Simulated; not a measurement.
# Cu2S2Fe2O2, a composed functional: a self-consistent calculation at fixed positions

Program: an electronic-structure code (development build), plane waves with its own PAW datasets. The cell matches entry 7129253 of the Crystallography Open Database, at 1.008 times its volume per atom.

## Input

Lengths are in Å, energies in eV and positions fractional. Keys for the starting density, mixing and convergence are left out.

```yaml
crystal:
  lattice:
    - [3.832065, 0.0, 0.0]
    - [0.0, 3.832065, 0.0]
    - [0.0, 0.0, 8.667993]
  atoms:
    - { symbol: Cu, position: [0.75, 0.25, 0.5] }
    - { symbol: Cu, position: [0.25, 0.75, 0.5] }
    - { symbol: S, position: [0.25, 0.25, 0.3442] }
    - { symbol: S, position: [0.75, 0.75, 0.6558] }
    - { symbol: Fe, position: [0.25, 0.75, 0.0] }
    - { symbol: Fe, position: [0.75, 0.25, 0.0] }
    - { symbol: O, position: [0.25, 0.25, 0.9256] }
    - { symbol: O, position: [0.75, 0.75, 0.0744] }
kpoints:
  mp_grid: { grid: [5, 5, 2], shift: [0.0, 0.0, 0.0] }
magnetization:
  spin_polarized: false
scf:
  occupations: { method: cold, width: 0.048 }
  lower_state_search: "off"
hamiltonian:
  pseudopotentials: { kind: paw }
  xc: { exchange: pbe, correlation: lda }
basis:
  ecutwfc: 420
```

## Result

- Free energy: -25315.8619 eV per cell, -3164.4827 eV per atom (its zero depends on the PAW datasets)
- Energy extrapolated to zero smearing: -25315.8615 eV per cell
- Valence electrons: 94
- k-points at the start of the run: 12
- Spin: not polarised

Electrons near each atom are the smooth valence density's integral over a sphere (radii in Å: Cu 1.40, S 1.32, Fe 1.40, O 0.95). The spheres may overlap, only waves up to 11 Å⁻¹ are summed, and the values aren't ionic charges.

| Atom | Electrons |
|---|---|
| Cu 1 | 18.74 |
| Cu 2 | 18.74 |
| S 3 | 5.35 |
| S 4 | 5.35 |
| Fe 5 | 15.72 |
| Fe 6 | 15.72 |
| O 7 | 5.62 |
| O 8 | 5.62 |

Long-wave Fourier components of the smooth valence density, as its integral over the cell times exp(-iG·r), in electrons:

| h k l | d, Å | Re | Im |
|---|---|---|---|
| 0 0 1 | 8.668 | -1.91 | 0.00 |
| 0 0 2 | 4.334 | 62.5 | 0.00 |
| 0 1 1 | 3.505 | -1.06 | 0.00 |
| 0 1 -1 | 3.505 | 1.06 | 0.00 |
| 1 0 1 | 3.505 | -1.06 | 0.00 |
| 1 0 -1 | 3.505 | 1.06 | 0.00 |
| 0 0 3 | 2.889 | -0.19 | 0.00 |
| 0 1 2 | 2.871 | 11.5 | 0.00 |
| 0 1 -2 | 2.871 | -11.5 | 0.00 |
| 1 0 2 | 2.871 | 11.5 | 0.00 |
| 1 0 -2 | 2.871 | -11.5 | 0.00 |
| 1 1 0 | 2.710 | 36.6 | 0.00 |
| 1 -1 0 | 2.710 | -36.6 | 0.00 |
| 1 1 1 | 2.586 | -11.1 | 0.00 |

This state isn't known to be the ground state.
